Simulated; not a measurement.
# H6Cs2P2, PBE: a self-consistent calculation at fixed positions

Program: an electronic-structure code (development build), plane waves with its own PAW datasets. The cell is a known structure type with other elements put in, then strained and with its atoms displaced. It was generated, and needn't be a real material.

## Input

Lengths are in Å, energies in eV and positions fractional. Keys for the starting density, mixing and convergence are left out.

```yaml
crystal:
  lattice:
    - [5.345636, 0.03549, -0.041915]
    - [0.041331, 6.250514, 0.02939]
    - [-2.599845, 0.020096, 7.803543]
  atoms:
    - { symbol: H, position: [0.902232, 0.250698, 0.646549] }
    - { symbol: H, position: [0.078088, 0.756804, 0.351423] }
    - { symbol: Cs, position: [0.194324, 0.737927, 0.773393] }
    - { symbol: Cs, position: [0.823074, 0.245521, 0.231512] }
    - { symbol: H, position: [0.692653, 0.436832, 0.839934] }
    - { symbol: H, position: [0.300786, 0.955399, 0.177046] }
    - { symbol: H, position: [0.272645, 0.552329, 0.175302] }
    - { symbol: H, position: [0.688185, 0.057887, 0.817592] }
    - { symbol: P, position: [0.776093, 0.255015, 0.763771] }
    - { symbol: P, position: [0.234614, 0.749032, 0.230264] }
kpoints:
  mp_grid: { grid: [4, 3, 3], shift: [0.5, 0.0, 0.0] }
magnetization:
  spin_polarized: false
scf:
  occupations: { method: fermi_dirac }
  lower_state_search: "off"
hamiltonian:
  pseudopotentials: { kind: paw }
  xc: pbe
basis:
  ecutwfc: 420
```

## Result

- Free energy: -12945.3165 eV per cell, -1294.5317 eV per atom (its zero depends on the PAW datasets)
- Energy extrapolated to zero smearing: -12945.2457 eV per cell
- Valence electrons: 34
- k-points at the start of the run: 18
- Spin: not polarised

Electrons near each atom are the smooth valence density's integral over a sphere (radii in Å: H 0.66, Cs 1.40, P 1.39). The spheres may overlap, only waves up to 11 Å⁻¹ are summed, and the values aren't ionic charges.

| Atom | Electrons |
|---|---|
| H 1 | 0.77 |
| H 2 | 0.67 |
| Cs 3 | 6.67 |
| Cs 4 | 6.68 |
| H 5 | 0.71 |
| H 6 | 0.70 |
| H 7 | 0.77 |
| H 8 | 0.70 |
| P 9 | 5.11 |
| P 10 | 5.05 |

Long-wave Fourier components of the smooth valence density, as its integral over the cell times exp(-iG·r), in electrons:

| h k l | d, Å | Re | Im |
|---|---|---|---|
| 0 0 1 | 7.783 | 3.48 | -0.08 |
| 0 1 0 | 6.250 | -0.40 | -0.16 |
| 1 0 0 | 5.058 | 5.85 | -0.27 |
| 1 0 -1 | 5.053 | -0.59 | 0.22 |
| 0 1 1 | 4.896 | -2.12 | -0.46 |
| 0 1 -1 | 4.850 | 1.74 | 0.85 |
| 1 1 0 | 3.962 | 15.5 | -0.11 |
| 1 1 -1 | 3.948 | 3.73 | -0.19 |
| 1 -1 -1 | 3.912 | -3.53 | 0.35 |
| 1 -1 0 | 3.902 | -15.5 | 0.84 |
| 0 0 2 | 3.891 | -15.9 | 0.15 |
| 1 0 1 | 3.726 | -0.69 | -0.75 |
| 1 0 -2 | 3.720 | -3.07 | 0.36 |
| 0 1 2 | 3.318 | -1.54 | -0.08 |

This state isn't known to be the ground state.
